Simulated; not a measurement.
# CeSnCa3, r2SCAN +U with spin-orbit coupling: a self-consistent calculation at fixed positions

Program: an electronic-structure code (development build), plane waves with its own PAW datasets. The cell is a known structure type with other elements put in, at an estimated volume. It was generated, and needn't be a real material.

## Input

Lengths are in Å, energies in eV and positions fractional. Keys for the starting density, mixing and convergence are left out.

```yaml
crystal:
  lattice:
    - [5.244698, 0.0, 0.0]
    - [0.0, 5.244698, 0.0]
    - [0.0, 0.0, 5.244698]
  atoms:
    - { symbol: Ce, position: [0.0, 0.0, 0.0] }
    - { symbol: Sn, position: [0.5, 0.5, 0.5] }
    - { symbol: Ca, position: [0.0, 0.5, 0.5] }
    - { symbol: Ca, position: [0.5, 0.0, 0.5] }
    - { symbol: Ca, position: [0.5, 0.5, 0.0] }
kpoints:
  mp_grid: { grid: [4, 4, 4], shift: [0.0, 0.0, 0.0] }
magnetization:
  noncollinear: true
  spin_orbit: true
scf:
  occupations: { method: fermi_dirac }
hamiltonian:
  pseudopotentials: { kind: paw_fr }
  xc: r2scan
  hubbard:
    projectors: all-electron-ortho-atomic
    sites: [{ species: Ce, l: f, u_eff: 1.74 }]
basis:
  ecutwfc: 500
```

## Result

- Free energy: -18062.4281 eV per cell, -3612.4856 eV per atom (its zero depends on the PAW datasets)
- Energy extrapolated to zero smearing: -18062.2936 eV per cell
- Valence electrons: 56
- k-points at the start of the run: 10
- Spin: spinor wavefunctions, with every site's spin moment under 0.01 μB

Electrons near each atom are the smooth valence density's integral over a sphere (radii in Å: Ce 1.40, Sn 1.40, Ca 1.40). The spheres may overlap, only waves up to 11 Å⁻¹ are summed, and the values aren't ionic charges.

| Atom | Electrons |
|---|---|
| Ce 1 | 9.25 |
| Sn 2 | 12.90 |
| Ca 3 | 8.69 |
| Ca 4 | 8.69 |
| Ca 5 | 8.69 |

Eigenvalues of the Hubbard occupation matrices (spin and orbital together):

- Ce 1 4f: 0.00 0.00 0.00 0.00 0.00 0.00 0.01 0.01 0.02 0.02 0.02 0.02 0.47 0.47

Long-wave Fourier components of the smooth valence density, as its integral over the cell times exp(-iG·r), in electrons:

| h k l | d, Å | Re | Im |
|---|---|---|---|
| 0 0 1 | 5.245 | -11.1 | 0.00 |
| 0 1 0 | 5.245 | -11.1 | 0.00 |
| 1 0 0 | 5.245 | -11.1 | 0.00 |
| 0 1 1 | 3.709 | 9.21 | 0.00 |
| 0 1 -1 | 3.709 | 9.21 | 0.00 |
| 1 0 1 | 3.709 | 9.21 | 0.00 |
| 1 0 -1 | 3.709 | 9.21 | 0.00 |
| 1 1 0 | 3.709 | 9.21 | 0.00 |
| 1 -1 0 | 3.709 | 9.21 | 0.00 |
| 1 1 1 | 3.028 | 13.1 | 0.00 |
| 1 1 -1 | 3.028 | 13.1 | 0.00 |
| 1 -1 1 | 3.028 | 13.1 | 0.00 |
| 1 -1 -1 | 3.028 | 13.1 | 0.00 |
| 0 0 2 | 2.622 | 25.8 | 0.00 |

A later search on this cell and these settings reached a state 192 meV per atom lower, so the state above isn't the ground state. An open f shell has many self-consistent states, and a run often ends in a higher one.
